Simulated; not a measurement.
# Sn4Sr2Se8, r2SCAN: a self-consistent calculation at fixed positions

Program: an electronic-structure code (development build), plane waves with its own PAW datasets. The cell is a known structure type with other elements put in, at an estimated volume. It was generated, and needn't be a real material.

## Input

Lengths are in Å, energies in eV and positions fractional. Keys for the starting density, mixing and convergence are left out.

```yaml
crystal:
  lattice:
    - [3.19962, 5.516733, 0.0]
    - [3.19962, -5.516733, 0.0]
    - [0.0, 0.0, -11.045809]
  atoms:
    - { symbol: Sn, position: [0.2319, 0.7633, 0.0] }
    - { symbol: Sn, position: [0.7681, 0.2367, 0.0] }
    - { symbol: Sn, position: [0.7633, 0.2319, 0.5] }
    - { symbol: Sn, position: [0.2367, 0.7681, 0.5] }
    - { symbol: Sr, position: [0.5, 0.5, 0.75] }
    - { symbol: Sr, position: [0.5, 0.5, 0.25] }
    - { symbol: Se, position: [0.6577, 0.7945, 0.0] }
    - { symbol: Se, position: [0.3423, 0.2055, 0.0] }
    - { symbol: Se, position: [0.7945, 0.6577, 0.5] }
    - { symbol: Se, position: [0.2055, 0.3423, 0.5] }
    - { symbol: Se, position: [0.5, 0.0, 0.6836] }
    - { symbol: Se, position: [0.0, 0.5, 0.8164] }
    - { symbol: Se, position: [0.5, 0.0, 0.3164] }
    - { symbol: Se, position: [0.0, 0.5, 0.1836] }
kpoints:
  mp_grid: { grid: [3, 3, 2], shift: [0.5, 0.5, 0.0] }
magnetization:
  spin_polarized: false
scf:
  occupations: { method: fermi_dirac }
  lower_state_search: "off"
hamiltonian:
  pseudopotentials: { kind: paw }
  xc: r2scan
basis:
  ecutwfc: 500
```

## Result

- Free energy: -75100.1040 eV per cell, -5364.2931 eV per atom (its zero depends on the PAW datasets)
- Energy extrapolated to zero smearing: -75100.0288 eV per cell
- Valence electrons: 204
- k-points at the start of the run: 8
- Spin: not polarised

Electrons near each atom are the smooth valence density's integral over a sphere (radii in Å: Sn 1.40, Sr 1.40, Se 1.40). The spheres may overlap, only waves up to 11 Å⁻¹ are summed, and the values aren't ionic charges.

| Atom | Electrons |
|---|---|
| Sn 1 | 12.39 |
| Sn 2 | 12.39 |
| Sn 3 | 12.39 |
| Sn 4 | 12.39 |
| Sr 5 | 7.98 |
| Sr 6 | 7.98 |
| Se 7 | 15.14 |
| Se 8 | 15.14 |
| Se 9 | 15.14 |
| Se 10 | 15.14 |
| Se 11 | 15.13 |
| Se 12 | 15.13 |
| Se 13 | 15.13 |
| Se 14 | 15.13 |

Long-wave Fourier components of the smooth valence density, as its integral over the cell times exp(-iG·r), in electrons:

| h k l | d, Å | Re | Im |
|---|---|---|---|
| 0 1 0 | 5.536 | -18.1 | 0.00 |
| 1 0 0 | 5.536 | -18.1 | 0.00 |
| 0 0 2 | 5.523 | 49.6 | 0.00 |
| 1 -1 0 | 5.517 | -49.7 | 0.00 |
| 0 1 1 | 4.949 | -0.30 | 0.00 |
| 0 1 -1 | 4.949 | -0.30 | 0.00 |
| 1 0 1 | 4.949 | 0.30 | 0.00 |
| 1 0 -1 | 4.949 | 0.30 | 0.00 |
| 0 1 2 | 3.910 | 8.87 | 0.00 |
| 0 1 -2 | 3.910 | 8.87 | 0.00 |
| 1 0 2 | 3.910 | 8.87 | 0.00 |
| 1 0 -2 | 3.910 | 8.87 | 0.00 |
| 1 -1 2 | 3.903 | 16.5 | 0.00 |
| 1 -1 -2 | 3.903 | 16.5 | 0.00 |

This state isn't known to be the ground state.
